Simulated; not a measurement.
# Ba4Zn2N4, r2SCAN: a self-consistent calculation at fixed positions

Program: an electronic-structure code (development build), plane waves with its own PAW datasets. The cell is strained, with displaced atoms. It was generated, and needn't be a real material.

## Input

Lengths are in Å, energies in eV and positions fractional. Keys for the starting density, mixing and convergence are left out.

```yaml
crystal:
  lattice:
    - [-2.04399, 2.104839, 6.89001]
    - [4.20587, 0.07432, 0.013857]
    - [0.148641, 8.331403, 0.075246]
  atoms:
    - { symbol: Ba, position: [0.690538, 0.327689, 0.325443] }
    - { symbol: Ba, position: [0.686901, 0.364615, 0.829142] }
    - { symbol: Ba, position: [0.31296, 0.668215, 0.161431] }
    - { symbol: Ba, position: [0.305492, 0.665864, 0.664908] }
    - { symbol: Zn, position: [0.001161, 0.018403, 0.004931] }
    - { symbol: Zn, position: [0.008387, 0.0311, 0.490327] }
    - { symbol: "N", position: [0.279008, 0.137538, 0.931637] }
    - { symbol: "N", position: [0.277393, 0.124307, 0.430336] }
    - { symbol: "N", position: [0.716089, 0.861015, 0.561976] }
    - { symbol: "N", position: [0.719299, 0.855436, 0.069568] }
kpoints:
  mp_grid: { grid: [3, 5, 3], shift: [0.0, 0.5, 0.5] }
magnetization:
  spin_polarized: false
scf:
  occupations: { method: gaussian, width: 0.0899 }
  lower_state_search: "off"
hamiltonian:
  pseudopotentials: { kind: paw }
  xc: r2scan
basis:
  ecutwfc: 500
```

## Result

- Free energy: -32053.8191 eV per cell, -3205.3819 eV per atom (its zero depends on the PAW datasets)
- Energy extrapolated to zero smearing: -32053.8191 eV per cell
- Valence electrons: 84
- k-points at the start of the run: 23
- Spin: not polarised

Electrons near each atom are the smooth valence density's integral over a sphere (radii in Å: Ba 1.40, Zn 1.40, N 1.02). The spheres may overlap, only waves up to 11 Å⁻¹ are summed, and the values aren't ionic charges.

| Atom | Electrons |
|---|---|
| Ba 1 | 7.37 |
| Ba 2 | 7.37 |
| Ba 3 | 7.38 |
| Ba 4 | 7.38 |
| Zn 5 | 11.64 |
| Zn 6 | 11.64 |
| N 7 | 4.68 |
| N 8 | 4.71 |
| N 9 | 4.63 |
| N 10 | 4.66 |

Long-wave Fourier components of the smooth valence density, as the integral over the cell of the density times exp(-iG·r), in electrons:

| h k l | d, Å | Re | Im |
|---|---|---|---|
| 0 0 1 | 7.931 | 0.25 | -1.29 |
| 1 0 0 | 6.877 | 6.67 | -0.75 |
| 1 0 1 | 6.219 | 0.20 | -0.42 |
| 1 0 -1 | 4.554 | -0.59 | 1.21 |
| 0 1 0 | 4.027 | 19.2 | -2.08 |
| 1 -1 0 | 4.013 | 17.5 | 1.67 |
| 1 0 2 | 4.004 | 17.1 | -0.50 |
| 0 0 2 | 3.966 | 19.8 | 0.17 |
| 0 1 1 | 3.778 | -1.26 | -1.05 |
| 1 -1 1 | 3.668 | 1.47 | -0.79 |
| 2 0 1 | 3.578 | 0.41 | 0.44 |
| 1 -1 -1 | 3.500 | 0.15 | -0.39 |
| 2 0 0 | 3.439 | -9.84 | -1.64 |
| 0 1 -1 | 3.429 | -0.22 | 2.55 |

This state isn't known to be the ground state.
